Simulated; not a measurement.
# Te2OsSc6, a composed functional: a self-consistent calculation at fixed positions

Program: an electronic-structure code (development build), plane waves with its own PAW datasets. The cell is strained, with displaced atoms. It was generated, and needn't be a real material.

## Input

Lengths are in Å, energies in eV and positions fractional. Keys for the starting density, mixing and convergence are left out.

```yaml
crystal:
  lattice:
    - [7.823649, -0.003321, 0.085531]
    - [-3.9147, 6.698079, -0.137498]
    - [0.043332, -0.055418, 3.897009]
  atoms:
    - { symbol: Te, position: [0.329301, 0.651968, 0.992911] }
    - { symbol: Te, position: [0.682769, 0.335154, 0.034209] }
    - { symbol: Os, position: [0.022816, 0.025124, 0.448267] }
    - { symbol: Sc, position: [0.634407, 0.983159, 0.423963] }
    - { symbol: Sc, position: [0.416902, 0.401222, 0.50561] }
    - { symbol: Sc, position: [0.023317, 0.629996, 0.586744] }
    - { symbol: Sc, position: [0.217481, 0.951656, 0.96587] }
    - { symbol: Sc, position: [0.800336, 0.83009, 0.006339] }
    - { symbol: Sc, position: [0.021952, 0.275623, 0.025577] }
kpoints:
  mp_grid: { grid: [3, 3, 5], shift: [0.0, 0.0, 0.0] }
magnetization:
  spin_polarized: false
scf:
  occupations: { method: methfessel_paxton, width: 0.0187 }
  lower_state_search: "off"
hamiltonian:
  pseudopotentials: { kind: paw }
  xc: { exchange: rpbe, correlation: lyp }
basis:
  ecutwfc: 420
```

## Result

- Free energy: -38202.9819 eV per cell, -4244.7758 eV per atom (its zero depends on the PAW datasets)
- Energy extrapolated to zero smearing: -38202.9819 eV per cell
- Valence electrons: 114
- k-points at the start of the run: 23
- Spin: not polarised

Electrons near each atom are the smooth valence density's integral over a sphere (radii in Å: Te 1.40, Os 1.40, Sc 1.40). The spheres may overlap, only waves up to 11 Å⁻¹ are summed, and the values aren't ionic charges.

| Atom | Electrons |
|---|---|
| Te 1 | 14.38 |
| Te 2 | 14.26 |
| Os 3 | 15.05 |
| Sc 4 | 9.59 |
| Sc 5 | 9.45 |
| Sc 6 | 9.63 |
| Sc 7 | 9.77 |
| Sc 8 | 9.99 |
| Sc 9 | 9.76 |

Long-wave Fourier components of the smooth valence density, as its integral over the cell times exp(-iG·r), in electrons:

| h k l | d, Å | Re | Im |
|---|---|---|---|
| 1 -1 0 | 6.755 | 4.69 | 4.08 |
| 1 0 0 | 6.753 | 11.0 | -2.15 |
| 0 1 0 | 6.694 | 6.27 | 1.39 |
| 2 -1 0 | 3.911 | 12.8 | -4.09 |
| 0 0 1 | 3.895 | 13.4 | -4.86 |
| 1 -2 0 | 3.877 | 19.3 | 4.19 |
| 1 1 0 | 3.876 | 22.9 | 6.75 |
| 1 -1 1 | 3.424 | -7.51 | -1.84 |
| 0 1 -1 | 3.409 | -2.07 | 8.56 |
| 1 0 1 | 3.381 | 2.55 | 2.35 |
| 2 -2 0 | 3.378 | -1.00 | 4.40 |
| 2 0 0 | 3.376 | 1.17 | -5.41 |
| 1 0 -1 | 3.367 | -10.6 | -1.75 |
| 0 2 0 | 3.347 | 5.09 | 9.42 |

This state isn't known to be the ground state.
